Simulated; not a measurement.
# Cu2C2O6, PBE +U: a self-consistent calculation at fixed positions

Program: an electronic-structure code (development build), plane waves with its own PAW datasets. The cell matches entry 9000104 of the Crystallography Open Database, at 0.971 times its volume per atom.

## Input

Lengths are in Å, energies in eV and positions fractional. Keys for the starting density, mixing and convergence are left out.

```yaml
crystal:
  lattice:
    - [2.37425548, 1.37078105, 5.1089067]
    - [-2.37425548, 1.37078105, 5.1089067]
    - [0.0, -2.74155221, 5.1089067]
  atoms:
    - { symbol: Cu, position: [0.0, 0.0, 0.0], spin: 1.0 }
    - { symbol: Cu, position: [0.5, 0.5, 0.5], spin: -1.0 }
    - { symbol: C, position: [0.25, 0.25, 0.25] }
    - { symbol: C, position: [0.75, 0.75, 0.75] }
    - { symbol: O, position: [0.5181, 0.9819, 0.25] }
    - { symbol: O, position: [0.25, 0.5181, 0.9819] }
    - { symbol: O, position: [0.9819, 0.25, 0.5181] }
    - { symbol: O, position: [0.4819, 0.0181, 0.75] }
    - { symbol: O, position: [0.75, 0.4819, 0.0181] }
    - { symbol: O, position: [0.0181, 0.75, 0.4819] }
kpoints:
  mp_grid: { grid: [5, 5, 5], shift: [0.5, 0.5, 0.5] }
magnetization:
  spin_polarized: true
scf:
  occupations: { method: cold, width: 0.0526 }
hamiltonian:
  pseudopotentials: { kind: paw }
  xc: pbe
  hubbard:
    projectors: all-electron-ortho-atomic
    sites: [{ species: Cu, l: d, u: 7.31, j: 0.71 }]
basis:
  ecutwfc: 420
```

## Result

- Free energy: -17149.3794 eV per cell, -1714.9379 eV per atom (its zero depends on the PAW datasets)
- Energy extrapolated to zero smearing: -17149.3794 eV per cell
- Valence electrons: 82
- k-points at the start of the run: 63 (the crystal's symmetry wasn't imposed)
- Spin: collinear
- Total spin moment of the cell: about 0.0 μB

Electrons near each atom are the smooth valence density's integral over a sphere (radii in Å: Cu 1.40, C 1.06, O 0.95). The spheres may overlap, only waves up to 11 Å⁻¹ are summed, and the values aren't ionic charges. The spin moments are the program's own, from other spheres that don't overlap.

| Atom | Electrons | Spin moment, μB |
|---|---|---|
| Cu 1 | 18.24 | 0.70 |
| Cu 2 | 18.24 | -0.70 |
| C 3 | 6.12 | 0.00 |
| C 4 | 6.12 | 0.00 |
| O 5 | 5.96 | 0.00 |
| O 6 | 5.96 | 0.04 |
| O 7 | 5.96 | -0.04 |
| O 8 | 5.96 | 0.00 |
| O 9 | 5.96 | 0.04 |
| O 10 | 5.96 | -0.04 |

Long-wave Fourier components of the smooth valence density, as the integral over the cell of the density times exp(-iG·r), in electrons:

| h k l | d, Å | Re | Im |
|---|---|---|---|
| 0 1 0 | 3.972 | 0.02 | 0.00 |
| 1 0 0 | 3.972 | -0.02 | 0.00 |
| 1 1 0 | 3.624 | 18.5 | 0.00 |
| 0 1 1 | 3.624 | 18.5 | 0.00 |
| 1 0 1 | 3.624 | 18.5 | 0.00 |
| 1 2 1 | 2.803 | 38.2 | 0.00 |
| 2 1 1 | 2.803 | 38.2 | 0.00 |
| 1 1 2 | 2.803 | 38.1 | 0.00 |
| 2 2 2 | 2.554 | -0.46 | 0.00 |
| 1 2 2 | 2.458 | 0.08 | 0.00 |
| 2 1 2 | 2.458 | -0.08 | 0.00 |
| 0 1 -1 | 2.374 | 19.5 | 0.00 |
| 1 0 -1 | 2.374 | 19.5 | 0.00 |
| 1 -1 0 | 2.374 | 19.6 | 0.00 |

This state isn't known to be the ground state.
